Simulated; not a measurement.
# Yb4Ge4Ir4, r2SCAN: a self-consistent calculation at fixed positions

Program: an electronic-structure code (development build), plane waves with its own PAW datasets. The cell is strained, with displaced atoms. It was generated, and needn't be a real material.

## Input

Lengths are in Å, energies in eV and positions fractional. Keys for the starting density, mixing and convergence are left out.

```yaml
crystal:
  lattice:
    - [6.558978, 0.009718, 0.030386]
    - [0.006104, 4.245818, 0.007065]
    - [0.034283, 0.012689, 7.527934]
  atoms:
    - { symbol: Yb, position: [0.98243, 0.254987, 0.673987] }
    - { symbol: Yb, position: [0.515065, 0.770796, 0.178857] }
    - { symbol: Yb, position: [0.478464, 0.222434, 0.810993] }
    - { symbol: Yb, position: [0.998888, 0.763555, 0.309731] }
    - { symbol: Ge, position: [0.211375, 0.266481, 0.107512] }
    - { symbol: Ge, position: [0.287626, 0.756589, 0.612222] }
    - { symbol: Ge, position: [0.709073, 0.25608, 0.385421] }
    - { symbol: Ge, position: [0.792908, 0.749243, 0.874888] }
    - { symbol: Ir, position: [0.328051, 0.257108, 0.436946] }
    - { symbol: Ir, position: [0.167251, 0.734125, 0.942865] }
    - { symbol: Ir, position: [0.833672, 0.248709, 0.062387] }
    - { symbol: Ir, position: [0.66513, 0.716107, 0.563462] }
kpoints:
  mp_grid: { grid: [3, 4, 3], shift: [0.0, 0.5, 0.5] }
magnetization:
  spin_polarized: false
scf:
  occupations: { method: methfessel_paxton, width: 0.1759 }
  lower_state_search: standard
hamiltonian:
  pseudopotentials: { kind: paw }
  xc: r2scan
basis:
  ecutwfc: 500
```

## Result

- Free energy: -120239.3335 eV per cell, -10019.9445 eV per atom (its zero depends on the PAW datasets)
- Energy extrapolated to zero smearing: -120239.3979 eV per cell
- Valence electrons: 220
- k-points at the start of the run: 18
- Spin: not polarised

Electrons near each atom are the smooth valence density's integral over a sphere (radii in Å: Yb 1.40, Ge 1.40, Ir 1.40). The spheres may overlap, only waves up to 11 Å⁻¹ are summed, and the values aren't ionic charges.

| Atom | Electrons |
|---|---|
| Yb 1 | 22.21 |
| Yb 2 | 22.18 |
| Yb 3 | 22.21 |
| Yb 4 | 22.19 |
| Ge 5 | 13.48 |
| Ge 6 | 13.40 |
| Ge 7 | 13.46 |
| Ge 8 | 13.40 |
| Ir 9 | 16.20 |
| Ir 10 | 16.23 |
| Ir 11 | 16.19 |
| Ir 12 | 16.23 |

Long-wave Fourier components of the smooth valence density, as its integral over the cell times exp(-iG·r), in electrons:

| h k l | d, Å | Re | Im |
|---|---|---|---|
| 0 0 1 | 7.528 | -0.53 | 0.11 |
| 1 0 0 | 6.559 | 0.69 | 1.16 |
| 1 0 1 | 4.968 | 2.78 | -3.17 |
| 1 0 -1 | 4.923 | -0.52 | -0.72 |
| 0 1 0 | 4.246 | 1.22 | -0.23 |
| 0 0 2 | 3.764 | -9.14 | -4.42 |
| 0 1 1 | 3.703 | 22.9 | 1.12 |
| 0 1 -1 | 3.693 | -17.4 | 3.55 |
| 1 1 0 | 3.569 | -5.85 | -0.67 |
| 1 -1 0 | 3.559 | -1.71 | -0.60 |
| 2 0 0 | 3.279 | 9.75 | 5.11 |
| 1 0 2 | 3.277 | -7.34 | -4.24 |
| 1 0 -2 | 3.252 | 9.07 | -3.06 |
| 1 1 1 | 3.235 | 0.56 | 2.07 |

This state isn't known to be the ground state.
